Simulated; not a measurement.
# Ca2IP, HSE06: a self-consistent calculation at fixed positions

Program: an electronic-structure code (development build), plane waves with its own PAW datasets. The cell matches entry 1538036 of the Crystallography Open Database, at 1.045 times its volume per atom.

## Input

Lengths are in Å, energies in eV and positions fractional. Keys for the starting density, mixing and convergence are left out.

```yaml
crystal:
  lattice:
    - [4.373719, 0.0, 0.0]
    - [-2.186859, 3.787752, 0.0]
    - [-2.186859, 1.262584, 7.506022]
  atoms:
    - { symbol: Ca, position: [0.2297, 0.7703, 0.6891] }
    - { symbol: Ca, position: [0.7703, 0.2297, 0.3109] }
    - { symbol: I, position: [0.0, 0.0, 0.0] }
    - { symbol: P, position: [0.5, 0.5, 0.5] }
kpoints:
  mp_grid: { grid: [3, 3, 2], shift: [0, 0, 0] }
magnetization:
  spin_polarized: false
scf:
  occupations: { method: fermi_dirac }
hamiltonian:
  pseudopotentials: { kind: paw }
  xc: hse06
basis:
  ecutwfc: 420
```

## Result

The hybrid ran on the mesh above. Its free energy and density were then corrected to a 5×5×3 mesh, by adding the change that a PBE run showed between the two meshes.

- Free energy: -11915.0646 eV per cell, -2978.7661 eV per atom (its zero depends on the PAW datasets)
- Valence electrons: 42
- k-points at the start of the run: 8
- Spin: not polarised

Electrons near each atom are the smooth valence density's integral over a sphere (radii in Å: Ca 1.40, I 1.40, P 1.39). The spheres may overlap, only waves up to 11 Å⁻¹ are summed, and the values aren't ionic charges.

| Atom | Electrons |
|---|---|
| Ca 1 | 8.37 |
| Ca 2 | 8.37 |
| I 3 | 15.15 |
| P 4 | 4.53 |

Long-wave Fourier components of the smooth valence density, as its integral over the cell times exp(-iG·r), in electrons:

| h k l | d, Å | Re | Im |
|---|---|---|---|
| 0 0 1 | 7.506 | 4.35 | 0.00 |
| 0 0 2 | 3.753 | 5.43 | 0.00 |
| 1 0 0 | 3.735 | 10.8 | 0.00 |
| 1 -1 -1 | 3.735 | 10.8 | 0.00 |
| 0 1 0 | 3.735 | 10.8 | 0.00 |
| 0 1 1 | 3.590 | 2.00 | 0.00 |
| 1 0 -1 | 3.590 | 2.00 | 0.00 |
| 1 -1 0 | 3.590 | 2.00 | 0.00 |
| 1 0 1 | 3.143 | 22.7 | 0.00 |
| 1 -1 -2 | 3.143 | 22.7 | 0.00 |
| 0 1 -1 | 3.143 | 22.7 | 0.00 |
| 0 1 2 | 2.899 | 14.7 | 0.00 |
| 1 0 -2 | 2.899 | 14.7 | 0.00 |
| 1 -1 1 | 2.899 | 14.7 | 0.00 |

This state isn't known to be the ground state.
